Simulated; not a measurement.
# Co2Se2, r2SCAN: a self-consistent calculation at fixed positions

Program: an electronic-structure code (development build), plane waves with its own PAW datasets. The cell is a known structure type with other elements put in, at an estimated volume. It was generated, and needn't be a real material.

## Input

Lengths are in Å, energies in eV and positions fractional. Keys for the starting density, mixing and convergence are left out.

```yaml
crystal:
  lattice:
    - [5.36755987, 2.68377994, 2.68377994]
    - [2.68377994, 5.36755987, 2.68377994]
    - [2.68377994, 2.68377994, 5.36755987]
  atoms:
    - { symbol: Co, position: [0.0, 0.0, 0.0], spin: 3.0 }
    - { symbol: Co, position: [0.5, 0.5, 0.5], spin: 3.0 }
    - { symbol: Se, position: [0.25, 0.25, 0.25] }
    - { symbol: Se, position: [0.75, 0.75, 0.75] }
kpoints:
  mp_grid: { grid: [6, 6, 6], shift: [0.5, 0.5, 0.5] }
magnetization:
  spin_polarized: true
scf:
  occupations: { method: gaussian, width: 0.0213 }
hamiltonian:
  pseudopotentials: { kind: paw }
  xc: r2scan
basis:
  ecutwfc: 500
```

## Result

- Free energy: -21219.6320 eV per cell, -5304.9080 eV per atom (its zero depends on the PAW datasets)
- Energy extrapolated to zero smearing: -21219.6320 eV per cell
- Valence electrons: 66
- k-points at the start of the run: 108 (the crystal's symmetry wasn't imposed)
- Spin: collinear
- Total spin moment of the cell: about 0.0 μB

Electrons near each atom are the smooth valence density's integral over a sphere (radii in Å: Co 1.39, Se 1.40). The spheres may overlap, only waves up to 11 Å⁻¹ are summed, and the values aren't ionic charges. The spin moments are the program's own, from other spheres that don't overlap.

| Atom | Electrons | Spin moment, μB |
|---|---|---|
| Co 1 | 16.05 | -2.42 |
| Co 2 | 16.05 | 2.42 |
| Se 3 | 15.19 | 0.00 |
| Se 4 | 15.19 | 0.00 |

Long-wave Fourier components of the smooth valence density, as the integral over the cell of the density times exp(-iG·r), in electrons:

| h k l | d, Å | Re | Im |
|---|---|---|---|
| 2 2 2 | 3.099 | 3.02 | 0.00 |
| 1 1 0 | 3.099 | 3.02 | 0.00 |
| 0 1 1 | 3.099 | 3.02 | 0.00 |
| 1 0 1 | 3.099 | 3.07 | 0.00 |
| 1 1 2 | 2.684 | 43.6 | 0.00 |
| 1 2 1 | 2.684 | 43.6 | 0.00 |
| 2 1 1 | 2.684 | 43.6 | 0.00 |
| 2 3 3 | 1.898 | 32.9 | 0.00 |
| 3 3 2 | 1.898 | 32.9 | 0.00 |
| 3 2 3 | 1.898 | 33.2 | 0.00 |
| 0 1 -1 | 1.898 | 33.2 | 0.00 |
| 1 0 -1 | 1.898 | 33.0 | 0.00 |
| 1 -1 0 | 1.898 | 33.2 | 0.00 |
| 3 3 4 | 1.618 | 3.48 | 0.00 |

This state isn't known to be the ground state.
